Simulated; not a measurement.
# Y2Ni2Br6, PBE: a self-consistent calculation at fixed positions

Program: an electronic-structure code (development build), plane waves with its own PAW datasets. The cell is a known structure type with other elements put in, then strained and with its atoms displaced. It was generated, and needn't be a real material.

## Input

Lengths are in Å, energies in eV and positions fractional. Keys for the starting density, mixing and convergence are left out.

```yaml
crystal:
  lattice:
    - [6.969917, 0.031608, -0.064524]
    - [-3.457585, 6.173801, 0.065094]
    - [-0.053854, 0.031642, 5.993921]
  atoms:
    - { symbol: "Y", position: [0.353654, 0.676012, 0.727032] }
    - { symbol: "Y", position: [0.646518, 0.296065, 0.280542] }
    - { symbol: Ni, position: [0.994598, 0.982672, 0.010649] }
    - { symbol: Ni, position: [0.997019, 0.978754, 0.459329] }
    - { symbol: Br, position: [0.154772, 0.335041, 0.250779] }
    - { symbol: Br, position: [0.822426, 0.154899, 0.779806] }
    - { symbol: Br, position: [0.664161, 0.828296, 0.239304] }
    - { symbol: Br, position: [0.845926, 0.697167, 0.750115] }
    - { symbol: Br, position: [0.146451, 0.843275, 0.250998] }
    - { symbol: Br, position: [0.32362, 0.174457, 0.725969] }
kpoints:
  mp_grid: { grid: [3, 3, 3], shift: [0.0, 0.0, 0.0] }
magnetization:
  spin_polarized: false
scf:
  occupations: { method: methfessel_paxton, width: 0.0376 }
  lower_state_search: "off"
hamiltonian:
  pseudopotentials: { kind: paw }
  xc: pbe
total_charge: 1
basis:
  ecutwfc: 420
```

## Result

- Free energy: -36087.9358 eV per cell, -3608.7936 eV per atom (its zero depends on the PAW datasets)
- Energy extrapolated to zero smearing: -36087.9358 eV per cell
- Valence electrons: 99
- k-points at the start of the run: 14
- Spin: not polarised

Electrons near each atom are the smooth valence density's integral over a sphere (radii in Å: Y 1.40, Ni 1.38, Br 1.40). The spheres may overlap, only waves up to 11 Å⁻¹ are summed, and the values aren't ionic charges.

| Atom | Electrons |
|---|---|
| Y 1 | 8.47 |
| Y 2 | 8.47 |
| Ni 3 | 17.78 |
| Ni 4 | 17.83 |
| Br 5 | 6.06 |
| Br 6 | 6.04 |
| Br 7 | 6.11 |
| Br 8 | 6.12 |
| Br 9 | 6.33 |
| Br 10 | 6.06 |

Long-wave Fourier components of the smooth valence density, as its integral over the cell times exp(-iG·r), in electrons:

| h k l | d, Å | Re | Im |
|---|---|---|---|
| 0 1 0 | 6.189 | 33.8 | 3.92 |
| 1 0 0 | 6.096 | 29.8 | 1.25 |
| 1 -1 0 | 6.049 | 31.7 | -1.91 |
| 0 0 1 | 5.993 | -1.84 | -5.35 |
| 0 1 1 | 4.329 | -3.14 | -5.12 |
| 1 -1 -1 | 4.303 | 6.13 | 5.79 |
| 1 0 -1 | 4.297 | -1.29 | 7.18 |
| 0 1 -1 | 4.282 | 6.39 | 5.59 |
| 1 0 1 | 4.251 | 6.07 | -3.81 |
| 1 -1 1 | 4.213 | -3.92 | -1.23 |
| 1 1 0 | 3.565 | 33.1 | 6.64 |
| 1 -2 0 | 3.536 | 33.0 | -10.1 |
| 2 -1 0 | 3.484 | 33.6 | -4.39 |
| 0 2 0 | 3.095 | 9.65 | 6.10 |

This state isn't known to be the ground state.
